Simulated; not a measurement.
# Co2S4H4, r2SCAN: a self-consistent calculation at fixed positions

Program: an electronic-structure code (development build), plane waves with its own PAW datasets. The cell is a known structure type with other elements put in, at an estimated volume. It was generated, and needn't be a real material.

## Input

Lengths are in Å, energies in eV and positions fractional. Keys for the starting density, mixing and convergence are left out.

```yaml
crystal:
  lattice:
    - [3.7428967, 0.0, 5.46632123]
    - [-1.87144835, 3.24144703, 0.0]
    - [3.7428967, 0.0, -5.46632123]
  atoms:
    - { symbol: Co, position: [0.0, 0.0, 0.0], spin: 3.0 }
    - { symbol: Co, position: [0.5, 0.0, 0.5], spin: -3.0 }
    - { symbol: S, position: [0.27895, 0.6667, 0.05435], spin: 0.0 }
    - { symbol: S, position: [0.77895, 0.6667, 0.55435], spin: 0.0 }
    - { symbol: S, position: [0.22105, 0.3333, 0.44565], spin: 0.0 }
    - { symbol: S, position: [0.72105, 0.3333, 0.94565], spin: 0.0 }
    - { symbol: H, position: [0.38115, 0.6667, 0.95215], spin: 0.0 }
    - { symbol: H, position: [0.88115, 0.6667, 0.45215], spin: 0.0 }
    - { symbol: H, position: [0.11885, 0.3333, 0.54785], spin: 0.0 }
    - { symbol: H, position: [0.61885, 0.3333, 0.04785], spin: 0.0 }
kpoints:
  mp_grid: { grid: [3, 6, 3], shift: [0.5, 0.0, 0.5] }
magnetization:
  spin_polarized: true
scf:
  occupations: { method: methfessel_paxton, width: 0.0963 }
hamiltonian:
  pseudopotentials: { kind: paw }
  xc: r2scan
basis:
  ecutwfc: 500
```

## Result

- Free energy: -13947.8550 eV per cell, -1394.7855 eV per atom (its zero depends on the PAW datasets)
- Energy extrapolated to zero smearing: -13947.8550 eV per cell
- Valence electrons: 62
- k-points at the start of the run: 28
- Spin: collinear
- Total spin moment of the cell: about 0.0 μB

Electrons near each atom are the smooth valence density's integral over a sphere (radii in Å: Co 1.39, S 1.32, H 0.66). The spheres may overlap, only waves up to 11 Å⁻¹ are summed, and the values aren't ionic charges. The spin moments are the program's own, from other spheres that don't overlap.

| Atom | Electrons | Spin moment, μB |
|---|---|---|
| Co 1 | 16.22 | 2.50 |
| Co 2 | 16.22 | -2.50 |
| S 3 | 5.84 | 0.01 |
| S 4 | 5.84 | -0.01 |
| S 5 | 5.84 | -0.01 |
| S 6 | 5.84 | 0.01 |
| H 7 | 1.03 | 0.00 |
| H 8 | 1.03 | 0.00 |
| H 9 | 1.03 | 0.00 |
| H 10 | 1.03 | 0.00 |

Long-wave Fourier components of the smooth valence density, as its integral over the cell times exp(-iG·r), in electrons:

| h k l | d, Å | Re | Im |
|---|---|---|---|
| 1 0 -1 | 5.466 | 30.4 | 0.00 |
| 0 1 0 | 3.241 | 18.7 | 0.00 |
| 1 0 1 | 3.241 | 18.7 | 0.00 |
| 1 -1 1 | 3.241 | 18.7 | 0.00 |
| 1 -1 -1 | 2.788 | 15.6 | 0.00 |
| 1 1 -1 | 2.788 | 33.1 | 0.00 |
| 0 0 2 | 2.788 | 33.2 | 0.00 |
| 0 1 -2 | 2.788 | 15.5 | 0.00 |
| 2 -1 0 | 2.788 | 33.2 | 0.00 |
| 2 0 0 | 2.788 | 15.5 | 0.00 |
| 2 0 -2 | 2.733 | 16.2 | 0.00 |
| 2 -1 -2 | 2.090 | 21.7 | 0.00 |
| 2 1 -2 | 2.090 | 20.9 | 0.00 |
| 1 0 -3 | 2.090 | 21.1 | 0.00 |

This state isn't known to be the ground state.
